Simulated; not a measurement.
# YbGe2F2, a composed functional: a self-consistent calculation at fixed positions

Program: an electronic-structure code (development build), plane waves with its own PAW datasets. The cell is a slab in vacuum. It was generated, and needn't be a real material.

## Input

Lengths are in Å, energies in eV and positions fractional. Keys for the starting density, mixing and convergence are left out.

```yaml
crystal:
  lattice:
    - [6.885468, 0.0, 0.0]
    - [0.007042, 4.050577, 0.0]
    - [0.0, 0.0, 19.25786941]
  atoms:
    - { symbol: Yb, position: [0.006316, 0.059843, 0.44137801] }
    - { symbol: Ge, position: [0.749287, 0.570415, 0.49602845] }
    - { symbol: Ge, position: [0.26166, 0.092857, 0.55862199] }
    - { symbol: F, position: [0.371891, 0.605624, 0.49682828] }
    - { symbol: F, position: [0.63522, 0.091042, 0.55829068] }
kpoints:
  mp_grid: { grid: [3, 5, 1], shift: [0.0, 0.5, 0.0] }
magnetization:
  spin_polarized: true
scf:
  occupations: { method: fermi_dirac }
hamiltonian:
  pseudopotentials: { kind: paw }
  xc: { exchange: r2scan, correlation: pbesol }
efield:
  axis: 3
  dipole_correction: true
  amplitude: 0.116
basis:
  ecutwfc: 500
```

## Result

- Free energy: -24051.2711 eV per cell, -4810.2542 eV per atom (its zero depends on the PAW datasets)
- Energy extrapolated to zero smearing: -24051.2096 eV per cell
- Valence electrons: 66
- k-points at the start of the run: 8
- Spin: collinear
- Total spin moment of the cell: about 0.2 μB

Electrons near each atom are the smooth valence density's integral over a sphere (radii in Å: Yb 1.40, Ge 1.40, F 0.96). The spheres may overlap, only waves up to 11 Å⁻¹ are summed, and the values aren't ionic charges. The spin moments are the program's own, from other spheres that don't overlap.

| Atom | Electrons | Spin moment, μB |
|---|---|---|
| Yb 1 | 21.99 | 0.00 |
| Ge 2 | 12.44 | -0.12 |
| Ge 3 | 12.28 | 0.21 |
| F 4 | 6.64 | -0.01 |
| F 5 | 6.62 | -0.02 |

Long-wave Fourier components of the smooth valence density, as its integral over the cell times exp(-iG·r), in electrons:

| h k l | d, Å | Re | Im |
|---|---|---|---|
| 0 0 1 | 19.258 | -62.3 | -1.49 |
| 0 0 2 | 9.629 | 52.1 | 2.70 |
| 1 0 0 | 6.886 | 11.6 | -0.33 |
| 1 0 1 | 6.484 | -7.77 | -9.71 |
| 1 0 -1 | 6.484 | -13.0 | 9.37 |
| 0 0 3 | 6.419 | -37.7 | -3.48 |
| 1 0 2 | 5.601 | 2.35 | 18.9 |
| 1 0 -2 | 5.601 | 11.8 | -15.7 |
| 0 0 4 | 4.814 | 22.0 | 3.85 |
| 1 0 3 | 4.695 | 3.54 | -25.5 |
| 1 0 -3 | 4.695 | -8.38 | 18.5 |
| 0 1 0 | 4.051 | 17.0 | -7.78 |
| 0 1 1 | 3.964 | -13.7 | 5.98 |
| 0 1 -1 | 3.964 | -15.9 | 7.29 |

This state isn't known to be the ground state.
